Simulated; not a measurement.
# O6Mg2Si2, PBE: a self-consistent calculation at fixed positions

Program: an electronic-structure code (development build), plane waves with its own PAW datasets. The cell is strained, with displaced atoms. It was generated, and needn't be a real material.

## Input

Lengths are in Å, energies in eV and positions fractional. Keys for the starting density, mixing and convergence are left out.

```yaml
crystal:
  lattice:
    - [2.281846, 4.005838, 0.061306]
    - [-2.362655, 4.052494, 0.016854]
    - [0.068963, -2.643447, 4.378231]
  atoms:
    - { symbol: O, position: [0.531979, 0.952404, 0.709843] }
    - { symbol: O, position: [0.210382, 0.61208, 0.748282] }
    - { symbol: O, position: [0.955, 0.234635, 0.765509] }
    - { symbol: O, position: [0.425258, 0.022034, 0.246456] }
    - { symbol: O, position: [0.789394, 0.391255, 0.269606] }
    - { symbol: O, position: [0.036451, 0.801693, 0.315615] }
    - { symbol: Mg, position: [0.344801, 0.358353, 0.048417] }
    - { symbol: Mg, position: [0.649945, 0.630235, 0.913278] }
    - { symbol: Si, position: [0.168788, 0.119763, 0.456736] }
    - { symbol: Si, position: [0.86258, 0.866496, 0.57891] }
kpoints:
  mp_grid: { grid: [5, 5, 4], shift: [0.5, 0.0, 0.5] }
magnetization:
  spin_polarized: false
scf:
  occupations: { method: fermi_dirac }
  lower_state_search: "off"
hamiltonian:
  pseudopotentials: { kind: paw }
  xc: pbe
basis:
  ecutwfc: 420
```

## Result

- Free energy: -8533.0359 eV per cell, -853.3036 eV per atom (its zero depends on the PAW datasets)
- Energy extrapolated to zero smearing: -8533.0359 eV per cell
- Valence electrons: 64
- k-points at the start of the run: 50
- Spin: not polarised

Electrons near each atom are the smooth valence density's integral over a sphere (radii in Å: O 0.95, Mg 1.40, Si 1.40). The spheres may overlap, only waves up to 11 Å⁻¹ are summed, and the values aren't ionic charges.

| Atom | Electrons |
|---|---|
| O 1 | 6.05 |
| O 2 | 5.99 |
| O 3 | 6.02 |
| O 4 | 5.91 |
| O 5 | 5.87 |
| O 6 | 6.06 |
| Mg 7 | 10.30 |
| Mg 8 | 10.74 |
| Si 9 | 6.91 |
| Si 10 | 6.81 |

Long-wave Fourier components of the smooth valence density, as the integral over the cell of the density times exp(-iG·r), in electrons:

| h k l | d, Å | Re | Im |
|---|---|---|---|
| 0 0 1 | 4.403 | 7.62 | 2.37 |
| 0 1 0 | 3.872 | -3.85 | 0.30 |
| 1 0 0 | 3.846 | -4.31 | -1.37 |
| 1 1 -1 | 3.832 | -6.29 | -0.33 |
| 1 1 0 | 3.469 | -4.91 | -2.75 |
| 0 1 -1 | 3.469 | -7.19 | -0.90 |
| 1 0 -1 | 3.375 | -7.76 | -0.05 |
| 1 0 1 | 2.577 | -9.37 | -1.53 |
| 0 1 1 | 2.553 | -13.2 | -4.88 |
| 1 1 -2 | 2.530 | -10.2 | 0.62 |
| 1 2 -1 | 2.345 | 7.09 | -0.53 |
| 1 -1 0 | 2.322 | 0.47 | -0.81 |
| 2 1 -1 | 2.304 | 1.21 | -2.89 |
| 1 1 1 | 2.229 | 0.90 | -1.15 |

This state isn't known to be the ground state.
